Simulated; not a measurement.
# CuCoP2O7, revPBE: a self-consistent calculation at fixed positions

Program: an electronic-structure code (development build), plane waves with its own PAW datasets. The cell is a slab in vacuum. It was generated, and needn't be a real material.

## Input

Lengths are in Å, energies in eV and positions fractional. Keys for the starting density, mixing and convergence are left out.

```yaml
crystal:
  lattice:
    - [5.179647, 0.0, 0.0]
    - [-1.069634, 5.102729, 0.0]
    - [0.0, 0.0, 20.62150767]
  atoms:
    - { symbol: Cu, position: [0.39893, 0.850275, 0.46865283] }
    - { symbol: Co, position: [0.019172, 0.220063, 0.46779969] }
    - { symbol: P, position: [0.399052, 0.221556, 0.58780899] }
    - { symbol: P, position: [0.825295, 0.662098, 0.55271465] }
    - { symbol: O, position: [0.268305, 0.114737, 0.52768475] }
    - { symbol: O, position: [0.731915, 0.261249, 0.41989314] }
    - { symbol: O, position: [0.383693, 0.50664, 0.42576909] }
    - { symbol: O, position: [0.686906, 0.36104, 0.57206886] }
    - { symbol: O, position: [0.140698, 0.979206, 0.41219101] }
    - { symbol: O, position: [0.017925, 0.552561, 0.51739054] }
    - { symbol: O, position: [0.739407, 0.859873, 0.51664852] }
kpoints:
  mp_grid: { grid: [4, 4, 1], shift: [0.0, 0.5, 0.0] }
magnetization:
  spin_polarized: false
scf:
  occupations: { method: fermi_dirac }
  lower_state_search: "off"
hamiltonian:
  pseudopotentials: { kind: paw }
  xc: revpbe
efield:
  axis: 3
  dipole_correction: true
basis:
  ecutwfc: 420
```

## Result

- Free energy: -17241.9383 eV per cell, -1567.4489 eV per atom (its zero depends on the PAW datasets)
- Energy extrapolated to zero smearing: -17241.7375 eV per cell
- Valence electrons: 88
- k-points at the start of the run: 8
- Spin: not polarised

Electrons near each atom are the smooth valence density's integral over a sphere (radii in Å: Cu 1.40, Co 1.39, P 1.39, O 0.95). The spheres may overlap, only waves up to 11 Å⁻¹ are summed, and the values aren't ionic charges.

| Atom | Electrons |
|---|---|
| Cu 1 | 18.60 |
| Co 2 | 17.01 |
| P 3 | 7.10 |
| P 4 | 9.10 |
| O 5 | 5.98 |
| O 6 | 5.32 |
| O 7 | 5.28 |
| O 8 | 6.01 |
| O 9 | 5.39 |
| O 10 | 6.00 |
| O 11 | 5.99 |

Long-wave Fourier components of the smooth valence density, as its integral over the cell times exp(-iG·r), in electrons:

| h k l | d, Å | Re | Im |
|---|---|---|---|
| 0 0 1 | 20.622 | -82.4 | -6.84 |
| 0 0 2 | 10.311 | 67.3 | 12.7 |
| 0 0 3 | 6.874 | -47.1 | -16.6 |
| 0 0 4 | 5.155 | 26.6 | 18.1 |
| 0 1 0 | 5.103 | 10.1 | -7.57 |
| 1 0 0 | 5.069 | 1.29 | -8.90 |
| 0 1 1 | 4.953 | -9.77 | 2.27 |
| 0 1 -1 | 4.953 | -10.1 | 10.1 |
| 1 0 1 | 4.923 | -6.92 | 7.35 |
| 1 0 -1 | 4.923 | 3.47 | 9.86 |
| 0 1 2 | 4.573 | 9.46 | 4.58 |
| 0 1 -2 | 4.573 | 9.61 | -9.49 |
| 1 0 2 | 4.549 | 12.4 | -6.04 |
| 1 0 -2 | 4.549 | -6.70 | -9.64 |

This state isn't known to be the ground state.
